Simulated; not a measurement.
# ReRhO6Sr2, PBE: a self-consistent calculation at fixed positions

Program: an electronic-structure code (development build), plane waves with its own PAW datasets. The cell is a known structure type with other elements put in, then strained and with its atoms displaced. It was generated, and needn't be a real material.

## Input

Lengths are in Å, energies in eV and positions fractional. Keys for the starting density, mixing and convergence are left out.

```yaml
crystal:
  lattice:
    - [-0.004845, 5.605496, 0.025479]
    - [5.679529, -0.004845, 0.067167]
    - [2.789389, 2.782134, -4.017503]
  atoms:
    - { symbol: Re, position: [0.501158, 0.480966, 0.988631] }
    - { symbol: Rh, position: [0.014604, 0.003976, 0.999696] }
    - { symbol: O, position: [0.240791, 0.290367, 0.964153] }
    - { symbol: O, position: [0.269568, 0.775339, 0.014833] }
    - { symbol: O, position: [0.767146, 0.730301, 0.005955] }
    - { symbol: O, position: [0.711725, 0.222779, 0.000574] }
    - { symbol: O, position: [0.257672, 0.251311, 0.499192] }
    - { symbol: O, position: [0.765736, 0.744741, 0.494193] }
    - { symbol: Sr, position: [0.751428, 0.254041, 0.500056] }
    - { symbol: Sr, position: [0.237819, 0.744219, 0.516312] }
kpoints:
  mp_grid: { grid: [4, 4, 5], shift: [0.5, 0.5, 0.5] }
magnetization:
  spin_polarized: false
scf:
  occupations: { method: fermi_dirac }
  lower_state_search: "off"
hamiltonian:
  pseudopotentials: { kind: paw }
  xc: pbe
basis:
  ecutwfc: 420
```

## Result

- Free energy: -27767.1284 eV per cell, -2776.7128 eV per atom (its zero depends on the PAW datasets)
- Energy extrapolated to zero smearing: -27766.9876 eV per cell
- Valence electrons: 88
- k-points at the start of the run: 40
- Spin: not polarised

Electrons near each atom are the smooth valence density's integral over a sphere (radii in Å: Re 1.40, Rh 1.40, O 0.95, Sr 1.40). The spheres may overlap, only waves up to 11 Å⁻¹ are summed, and the values aren't ionic charges.

| Atom | Electrons |
|---|---|
| Re 1 | 14.11 |
| Rh 2 | 16.82 |
| O 3 | 5.78 |
| O 4 | 5.69 |
| O 5 | 5.65 |
| O 6 | 5.74 |
| O 7 | 5.67 |
| O 8 | 5.70 |
| Sr 9 | 8.01 |
| Sr 10 | 8.03 |

Long-wave Fourier components of the smooth valence density, as its integral over the cell times exp(-iG·r), in electrons:

| h k l | d, Å | Re | Im |
|---|---|---|---|
| 0 1 0 | 4.707 | 1.62 | -1.44 |
| 1 0 0 | 4.634 | 2.19 | -1.29 |
| 0 1 1 | 4.604 | 4.41 | -2.39 |
| 1 0 1 | 4.595 | 2.29 | -1.73 |
| 0 0 1 | 4.063 | 20.9 | 1.65 |
| 1 -1 0 | 3.993 | 20.4 | -3.53 |
| 1 1 1 | 3.985 | 19.9 | 0.24 |
| 1 1 0 | 2.878 | 17.4 | 1.88 |
| 1 -1 1 | 2.862 | 17.0 | 0.32 |
| 0 2 1 | 2.839 | 18.1 | 2.49 |
| 1 -1 -1 | 2.833 | 17.4 | -1.93 |
| 1 1 2 | 2.813 | 16.4 | -0.69 |
| 2 0 1 | 2.803 | 18.2 | -3.22 |
| 0 1 -1 | 2.467 | 1.61 | -0.11 |

This state isn't known to be the ground state.
